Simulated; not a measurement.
# C2Sb4, a composed functional: a self-consistent calculation at fixed positions

Program: an electronic-structure code (development build), plane waves with its own PAW datasets. The cell is a known structure type with other elements put in, at an estimated volume. It was generated, and needn't be a real material.

## Input

Lengths are in Å, energies in eV and positions fractional. Keys for the starting density, mixing and convergence are left out.

```yaml
crystal:
  lattice:
    - [5.692413, 0.0, 0.0]
    - [0.0, 6.419051, 0.0]
    - [0.0, 0.0, 3.071819]
  atoms:
    - { symbol: C, position: [0.0, 0.0, 0.0] }
    - { symbol: C, position: [0.5, 0.5, 0.5] }
    - { symbol: Sb, position: [0.18045, 0.35889, 0.0] }
    - { symbol: Sb, position: [0.81955, 0.64111, 0.0] }
    - { symbol: Sb, position: [0.68045, 0.14111, 0.5] }
    - { symbol: Sb, position: [0.31955, 0.85889, 0.5] }
kpoints:
  mp_grid: { grid: [2, 2, 5], shift: [0, 0, 0] }
magnetization:
  spin_polarized: false
scf:
  occupations: { method: cold, width: 0.1325 }
hamiltonian:
  pseudopotentials: { kind: paw }
  xc:
    exchange: hjs_pbesol
    correlation: pbesol
    exx: { coeff: 0.233, omega: 0.224 }
basis:
  ecutwfc: 420
```

## Result

The hybrid ran on the mesh above. Its free energy and density were then corrected to a 3×3×6 mesh, by adding the change that a PBEsol run showed between the two meshes.

- Free energy: -26211.3453 eV per cell, -4368.5575 eV per atom (its zero depends on the PAW datasets)
- Valence electrons: 68
- k-points at the start of the run: 12
- Spin: not polarised

Electrons near each atom are the smooth valence density's integral over a sphere (radii in Å: C 1.06, Sb 1.40). The spheres may overlap, only waves up to 11 Å⁻¹ are summed, and the values aren't ionic charges.

| Atom | Electrons |
|---|---|
| C 1 | 3.35 |
| C 2 | 3.35 |
| Sb 3 | 13.09 |
| Sb 4 | 13.09 |
| Sb 5 | 13.09 |
| Sb 6 | 13.09 |

Long-wave Fourier components of the smooth valence density, as its integral over the cell times exp(-iG·r), in electrons:

| h k l | d, Å | Re | Im |
|---|---|---|---|
| 1 1 0 | 4.259 | -5.80 | 0.00 |
| 1 -1 0 | 4.259 | -5.80 | 0.00 |
| 0 2 0 | 3.209 | -2.56 | 0.00 |
| 2 0 0 | 2.846 | -17.3 | 0.00 |
| 1 2 0 | 2.796 | 29.5 | 0.00 |
| 1 -2 0 | 2.796 | -29.5 | 0.00 |
| 0 1 1 | 2.771 | -16.8 | 0.00 |
| 0 1 -1 | 2.771 | -16.8 | 0.00 |
| 1 0 1 | 2.703 | 17.6 | 0.00 |
| 1 0 -1 | 2.703 | 17.6 | 0.00 |
| 2 1 0 | 2.602 | -18.5 | 0.00 |
| 2 -1 0 | 2.602 | 18.5 | 0.00 |
| 1 1 1 | 2.491 | -20.9 | 0.00 |
| 1 1 -1 | 2.491 | -20.9 | 0.00 |

This state isn't known to be the ground state.
